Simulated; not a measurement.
# Ag4S9, r2SCAN: a self-consistent calculation at fixed positions

Program: an electronic-structure code (development build), plane waves with its own PAW datasets. The system is an isolated atom, molecule or cluster in a periodic box.

## Input

Lengths are in Å, energies in eV and positions fractional. Keys for the starting density, mixing and convergence are left out.

```yaml
crystal:
  lattice:
    - [17.415013, 0.0, 0.0]
    - [0.0, 17.177799, 0.0]
    - [0.0, 0.0, 15.864888]
  atoms:
    - { symbol: Ag, position: [0.463452272, 0.610721802, 0.402041852] }
    - { symbol: S, position: [0.329710051, 0.548468641, 0.384307295] }
    - { symbol: S, position: [0.590872323, 0.667564749, 0.413233383] }
    - { symbol: Ag, position: [0.453708253, 0.578765468, 0.622290942] }
    - { symbol: S, position: [0.327907078, 0.528248376, 0.611825013] }
    - { symbol: S, position: [0.589537017, 0.631466594, 0.640053812] }
    - { symbol: Ag, position: [0.532604446, 0.421953344, 0.373611486] }
    - { symbol: Ag, position: [0.527862169, 0.38855084, 0.593362865] }
    - { symbol: S, position: [0.401576779, 0.332435251, 0.580178073] }
    - { symbol: S, position: [0.399397095, 0.367065314, 0.359946188] }
    - { symbol: S, position: [0.496591098, 0.497789666, 0.494874686] }
    - { symbol: S, position: [0.664065933, 0.443209907, 0.59796389] }
    - { symbol: S, position: [0.672092922, 0.476373996, 0.378359617] }
kpoints:
  mp_grid: { grid: [1, 1, 1], shift: [0.0, 0.0, 0.0] }
magnetization:
  spin_polarized: false
scf:
  occupations: { method: gaussian, width: 0.0224 }
  lower_state_search: "off"
hamiltonian:
  pseudopotentials: { kind: paw }
  xc: r2scan
basis:
  ecutwfc: 500
```

## Result

- Free energy: -38548.6379 eV per cell, -2965.2798 eV per atom (its zero depends on the PAW datasets)
- Energy extrapolated to zero smearing: -38548.6263 eV per cell
- Valence electrons: 130
- k-points at the start of the run: 1
- Spin: not polarised

Electrons near each atom are the smooth valence density's integral over a sphere (radii in Å: Ag 1.40, S 1.32). The spheres may overlap, only waves up to 11 Å⁻¹ are summed, and the values aren't ionic charges.

| Atom | Electrons |
|---|---|
| Ag 1 | 17.94 |
| S 2 | 4.82 |
| S 3 | 4.88 |
| Ag 4 | 17.97 |
| S 5 | 4.91 |
| S 6 | 4.83 |
| Ag 7 | 17.93 |
| Ag 8 | 17.96 |
| S 9 | 4.89 |
| S 10 | 4.84 |
| S 11 | 5.15 |
| S 12 | 4.82 |
| S 13 | 4.82 |

Long-wave Fourier components of the smooth valence density, as its integral over the cell times exp(-iG·r), in electrons:

| h k l | d, Å | Re | Im |
|---|---|---|---|
| 1 0 0 | 17.415 | -109 | -3.35 |
| 0 1 0 | 17.178 | -104 | -0.21 |
| 0 0 1 | 15.865 | -98.3 | -1.94 |
| 1 1 0 | 12.229 | 89.8 | 2.93 |
| 1 -1 0 | 12.229 | 83.0 | 2.48 |
| 1 0 1 | 11.728 | 84.0 | 3.84 |
| 1 0 -1 | 11.728 | 82.1 | 1.05 |
| 0 1 1 | 11.655 | 79.0 | 2.17 |
| 0 1 -1 | 11.655 | 77.8 | -1.32 |
| 1 1 1 | 9.686 | -70.3 | -3.24 |
| 1 1 -1 | 9.686 | -66.4 | -1.41 |
| 1 -1 1 | 9.686 | -63.7 | -3.14 |
| 1 -1 -1 | 9.686 | -61.9 | -0.03 |
| 2 0 0 | 8.707 | 65.8 | 4.97 |

This state isn't known to be the ground state.
